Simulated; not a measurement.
# Ge2La2, r2SCAN: a self-consistent calculation at fixed positions

Program: an electronic-structure code (development build), plane waves with its own PAW datasets. The cell is a known structure type with other elements put in, at an estimated volume, with no exact symmetry. It was generated, and needn't be a real material.

## Input

Lengths are in Å, energies in eV and positions fractional. Keys for the starting density, mixing and convergence are left out.

```yaml
crystal:
  lattice:
    - [-4.19031117, -0.01367641, 0.0085072]
    - [-0.01605401, -4.83013089, 0.0023348]
    - [-0.00371717, 2.41231961, 5.71677395]
  atoms:
    - { symbol: Ge, position: [0.739558, 0.068322, 0.195045] }
    - { symbol: Ge, position: [0.230723, 0.921573, 0.886657] }
    - { symbol: La, position: [0.785599, 0.365636, 0.716353] }
    - { symbol: La, position: [0.240216, 0.655872, 0.32109] }
kpoints:
  mp_grid: { grid: [4, 4, 3], shift: [0.5, 0.0, 0.5] }
magnetization:
  spin_polarized: false
scf:
  occupations: { method: methfessel_paxton, width: 0.1631 }
  lower_state_search: "off"
hamiltonian:
  pseudopotentials: { kind: paw }
  xc: r2scan
basis:
  ecutwfc: 500
```

## Result

- Free energy: -21138.3825 eV per cell, -5284.5956 eV per atom (its zero depends on the PAW datasets)
- Energy extrapolated to zero smearing: -21138.3809 eV per cell
- Valence electrons: 50
- k-points at the start of the run: 24
- Spin: not polarised

Electrons near each atom are the smooth valence density's integral over a sphere (radii in Å: Ge 1.40, La 1.40). The spheres may overlap, only waves up to 11 Å⁻¹ are summed, and the values aren't ionic charges.

| Atom | Electrons |
|---|---|
| Ge 1 | 12.92 |
| Ge 2 | 12.88 |
| La 3 | 8.19 |
| La 4 | 8.15 |

Long-wave Fourier components of the smooth valence density, as its integral over the cell times exp(-iG·r), in electrons:

| h k l | d, Å | Re | Im |
|---|---|---|---|
| 0 0 1 | 5.718 | 8.49 | -2.98 |
| 0 1 0 | 4.451 | 12.8 | 1.21 |
| 0 1 -1 | 4.448 | 12.2 | 5.43 |
| 1 0 0 | 4.190 | 2.40 | -0.09 |
| 1 0 1 | 3.386 | 8.11 | -1.02 |
| 1 0 -1 | 3.373 | -7.37 | -5.51 |
| 1 1 0 | 3.063 | 14.7 | 0.36 |
| 1 1 -1 | 3.057 | -15.7 | -3.16 |
| 1 -1 1 | 3.043 | 15.8 | -2.73 |
| 1 -1 0 | 3.039 | -15.2 | -0.40 |
| 0 1 1 | 2.994 | 9.84 | -1.95 |
| 0 1 -2 | 2.991 | 8.93 | 2.15 |
| 0 0 2 | 2.859 | -11.7 | 4.77 |
| 1 1 1 | 2.444 | 18.9 | -2.84 |

This state isn't known to be the ground state.
